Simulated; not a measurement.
# BaP2O6, a composed functional: a self-consistent calculation at fixed positions

Program: an electronic-structure code (development build), plane waves with its own PAW datasets. The cell is a known structure type with other elements put in, at an estimated volume. It was generated, and needn't be a real material.

## Input

Lengths are in Å, energies in eV and positions fractional. Keys for the starting density, mixing and convergence are left out.

```yaml
crystal:
  lattice:
    - [2.498794, 4.328035, 0.0]
    - [-2.498794, 4.328035, 0.0]
    - [0.0, 0.0, 5.427842]
  atoms:
    - { symbol: Ba, position: [0.0, 0.0, 0.0] }
    - { symbol: P, position: [0.33333, 0.33334, 0.5] }
    - { symbol: P, position: [0.66667, 0.66666, 0.5] }
    - { symbol: O, position: [0.3875, 0.6125, 0.3159] }
    - { symbol: O, position: [0.0, 0.3875, 0.3159] }
    - { symbol: O, position: [0.6125, 0.0, 0.3159] }
    - { symbol: O, position: [0.0, 0.6125, 0.6841] }
    - { symbol: O, position: [0.6125, 0.3875, 0.6841] }
    - { symbol: O, position: [0.3875, 0.0, 0.6841] }
kpoints:
  mp_grid: { grid: [4, 4, 4], shift: [0.0, 0.0, 0.0] }
magnetization:
  spin_polarized: false
scf:
  occupations: { method: cold, width: 0.0516 }
  lower_state_search: "off"
hamiltonian:
  pseudopotentials: { kind: paw }
  xc: { exchange: r2scan, correlation: pbesol }
basis:
  ecutwfc: 500
```

## Result

- Free energy: -10921.1869 eV per cell, -1213.4652 eV per atom (its zero depends on the PAW datasets)
- Energy extrapolated to zero smearing: -10921.1869 eV per cell
- Valence electrons: 56
- k-points at the start of the run: 13
- Spin: not polarised

Electrons near each atom are the smooth valence density's integral over a sphere (radii in Å: Ba 1.40, P 1.39, O 0.95). The spheres may overlap, only waves up to 11 Å⁻¹ are summed, and the values aren't ionic charges.

| Atom | Electrons |
|---|---|
| Ba 1 | 7.41 |
| P 2 | 6.33 |
| P 3 | 6.33 |
| O 4 | 5.78 |
| O 5 | 5.78 |
| O 6 | 5.78 |
| O 7 | 5.78 |
| O 8 | 5.78 |
| O 9 | 5.78 |

Long-wave Fourier components of the smooth valence density, as the integral over the cell of the density times exp(-iG·r), in electrons:

| h k l | d, Å | Re | Im |
|---|---|---|---|
| 0 0 1 | 5.428 | -13.2 | 0.00 |
| 0 1 0 | 4.328 | -2.36 | 0.00 |
| 1 0 0 | 4.328 | -2.36 | 0.00 |
| 1 1 0 | 4.328 | -2.36 | 0.00 |
| 0 1 1 | 3.384 | 8.02 | 0.00 |
| 0 1 -1 | 3.384 | 8.02 | 0.00 |
| 1 0 1 | 3.384 | 8.02 | 0.00 |
| 1 0 -1 | 3.384 | 8.02 | 0.00 |
| 1 1 1 | 3.384 | 8.02 | 0.00 |
| 1 1 -1 | 3.384 | 8.02 | 0.00 |
| 0 0 2 | 2.714 | -12.0 | 0.00 |
| 1 -1 0 | 2.499 | -6.76 | 0.00 |
| 1 2 0 | 2.499 | -6.76 | 0.00 |
| 2 1 0 | 2.499 | -6.76 | 0.00 |

This state isn't known to be the ground state.
